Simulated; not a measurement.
# As2Hg2Tl2, BLYP: a self-consistent calculation at fixed positions

Program: an electronic-structure code (development build), plane waves with its own PAW datasets. The cell is a known structure type with other elements put in, at an estimated volume. It was generated, and needn't be a real material.

## Input

Lengths are in Å, energies in eV and positions fractional. Keys for the starting density, mixing and convergence are left out.

```yaml
crystal:
  lattice:
    - [2.154658, 3.731977, 0.0]
    - [-2.154658, 3.731977, 0.0]
    - [0.0, 0.0, 9.540554]
  atoms:
    - { symbol: As, position: [0.3333, 0.3334, 0.25] }
    - { symbol: As, position: [0.6666, 0.6667, 0.75] }
    - { symbol: Hg, position: [0.3333, 0.3334, 0.75] }
    - { symbol: Hg, position: [0.6666, 0.6667, 0.25] }
    - { symbol: Tl, position: [0.0, 0.0, 0.0] }
    - { symbol: Tl, position: [0.0, 0.0, 0.5] }
kpoints:
  mp_grid: { grid: [5, 5, 2], shift: [0.0, 0.0, 0.5] }
magnetization:
  spin_polarized: false
scf:
  occupations: { method: fermi_dirac }
  lower_state_search: "off"
hamiltonian:
  pseudopotentials: { kind: paw }
  xc: blyp
basis:
  ecutwfc: 420
```

## Result

- Free energy: -60357.6423 eV per cell, -10059.6071 eV per atom (its zero depends on the PAW datasets)
- Energy extrapolated to zero smearing: -60357.6168 eV per cell
- Valence electrons: 96
- k-points at the start of the run: 9
- Spin: not polarised

Electrons near each atom are the smooth valence density's integral over a sphere (radii in Å: As 1.40, Hg 1.40, Tl 1.40). The spheres may overlap, only waves up to 11 Å⁻¹ are summed, and the values aren't ionic charges.

| Atom | Electrons |
|---|---|
| As 1 | 14.25 |
| As 2 | 14.25 |
| Hg 3 | 18.84 |
| Hg 4 | 18.84 |
| Tl 5 | 11.21 |
| Tl 6 | 11.21 |

Long-wave Fourier components of the smooth valence density, as its integral over the cell times exp(-iG·r), in electrons:

| h k l | d, Å | Re | Im |
|---|---|---|---|
| 0 0 2 | 4.770 | -38.2 | 0.00 |
| 0 1 0 | 3.732 | -9.16 | 0.01 |
| 1 0 0 | 3.732 | -9.16 | -0.01 |
| 1 1 0 | 3.732 | -9.15 | 0.00 |
| 0 1 1 | 3.475 | 4.99 | 0.00 |
| 0 1 -1 | 3.475 | -4.99 | 0.00 |
| 1 0 1 | 3.475 | 4.99 | 0.00 |
| 1 0 -1 | 3.475 | -4.99 | 0.00 |
| 1 1 1 | 3.475 | -5.00 | 0.00 |
| 1 1 -1 | 3.475 | 5.00 | 0.00 |
| 0 1 2 | 2.939 | 35.8 | -0.01 |
| 0 1 -2 | 2.939 | 35.8 | -0.01 |
| 1 0 2 | 2.939 | 35.8 | 0.01 |
| 1 0 -2 | 2.939 | 35.8 | 0.01 |

This state isn't known to be the ground state.
